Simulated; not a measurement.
# LiPb, r2SCAN: a self-consistent calculation at fixed positions

Program: an electronic-structure code (development build), plane waves with its own PAW datasets. The cell is a known structure type with other elements put in, at an estimated volume. It was generated, and needn't be a real material.

## Input

Lengths are in Å, energies in eV and positions fractional. Keys for the starting density, mixing and convergence are left out.

```yaml
crystal:
  lattice:
    - [0.0, 2.785004, 2.785004]
    - [2.785004, 0.0, 2.785004]
    - [2.785004, 2.785004, 0.0]
  atoms:
    - { symbol: Li, position: [0.0, 0.0, 0.0] }
    - { symbol: Pb, position: [0.5, 0.5, 0.5] }
kpoints:
  mp_grid: { grid: [6, 6, 6], shift: [0.0, 0.0, 0.0] }
magnetization:
  spin_polarized: false
scf:
  occupations: { method: fermi_dirac, width: 0.016 }
  lower_state_search: "off"
hamiltonian:
  pseudopotentials: { kind: paw }
  xc: r2scan
basis:
  ecutwfc: 500
```

## Result

- Free energy: -12125.9800 eV per cell, -6062.9900 eV per atom (its zero depends on the PAW datasets)
- Energy extrapolated to zero smearing: -12125.9788 eV per cell
- Valence electrons: 17
- k-points at the start of the run: 16
- Spin: not polarised

Electrons near each atom are the smooth valence density's integral over a sphere (radii in Å: Li 1.40, Pb 1.40). The spheres may overlap, only waves up to 11 Å⁻¹ are summed, and the values aren't ionic charges.

| Atom | Electrons |
|---|---|
| Li 1 | 2.83 |
| Pb 2 | 12.05 |

Long-wave Fourier components of the smooth valence density, as its integral over the cell times exp(-iG·r), in electrons:

| h k l | d, Å | Re | Im |
|---|---|---|---|
| 0 1 0 | 3.216 | -6.11 | 0.00 |
| 1 0 0 | 3.216 | -6.11 | 0.00 |
| 1 1 1 | 3.216 | -6.11 | 0.00 |
| 0 0 1 | 3.216 | -6.11 | 0.00 |
| 0 1 1 | 2.785 | 8.58 | 0.00 |
| 1 0 1 | 2.785 | 8.58 | 0.00 |
| 1 1 0 | 2.785 | 8.58 | 0.00 |
| 0 1 -1 | 1.969 | 5.62 | 0.00 |
| 1 0 -1 | 1.969 | 5.62 | 0.00 |
| 1 1 2 | 1.969 | 5.62 | 0.00 |
| 1 2 1 | 1.969 | 5.62 | 0.00 |
| 1 -1 0 | 1.969 | 5.62 | 0.00 |
| 2 1 1 | 1.969 | 5.62 | 0.00 |
| 0 1 2 | 1.679 | -1.66 | 0.00 |

This state isn't known to be the ground state.
